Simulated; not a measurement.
# Se, r2SCAN: a self-consistent calculation at fixed positions

Program: an electronic-structure code (development build), plane waves with its own PAW datasets. The system is an isolated atom, molecule or cluster in a periodic box.

## Input

Lengths are in Å, energies in eV and positions fractional. Keys for the starting density, mixing and convergence are left out.

```yaml
crystal:
  lattice:
    - [8.653517, 0.0, 0.0]
    - [0.0, 8.790114, 0.0]
    - [0.0, 0.0, 8.039685]
  atoms:
    - { symbol: Se, position: [0.5, 0.5, 0.5], spin: 2.0 }
kpoints:
  mp_grid: { grid: [1, 1, 1], shift: [0.0, 0.0, 0.0] }
magnetization:
  spin_polarized: true
scf:
  occupations: { method: fermi_dirac }
hamiltonian:
  pseudopotentials: { kind: paw }
  xc: r2scan
basis:
  ecutwfc: 500
```

## Result

- Free energy: -5475.5977 eV per cell, -5475.5977 eV per atom (its zero depends on the PAW datasets)
- Energy extrapolated to zero smearing: -5475.5934 eV per cell
- Valence electrons: 16
- k-points at the start of the run: 1 (the crystal's symmetry wasn't imposed)
- Spin: collinear
- Total spin moment of the cell: about 2.0 μB

Electrons near each atom are the smooth valence density's integral over a sphere (radii in Å: Se 1.40). The spheres may overlap, only waves up to 11 Å⁻¹ are summed, and the values aren't ionic charges. The spin moments are the program's own, from other spheres that don't overlap.

| Atom | Electrons | Spin moment, μB |
|---|---|---|
| Se 1 | 14.48 | 2.00 |

Long-wave Fourier components of the smooth valence density, as its integral over the cell times exp(-iG·r), in electrons:

| h k l | d, Å | Re | Im |
|---|---|---|---|
| 0 1 0 | 8.790 | -15.1 | 0.00 |
| 1 0 0 | 8.653 | -15.1 | 0.00 |
| 0 0 1 | 8.040 | -15.0 | 0.00 |
| 1 1 0 | 6.167 | 14.4 | 0.00 |
| 1 -1 0 | 6.167 | 14.2 | 0.00 |
| 0 1 1 | 5.933 | 14.3 | 0.00 |
| 0 1 -1 | 5.933 | 14.2 | 0.00 |
| 1 0 1 | 5.890 | 14.2 | 0.00 |
| 1 0 -1 | 5.890 | 14.3 | 0.00 |
| 1 1 1 | 4.893 | -13.6 | 0.00 |
| 1 1 -1 | 4.893 | -13.6 | 0.00 |
| 1 -1 1 | 4.893 | -13.3 | 0.00 |
| 1 -1 -1 | 4.893 | -13.5 | 0.00 |
| 0 2 0 | 4.395 | 13.0 | 0.00 |

This state isn't known to be the ground state.
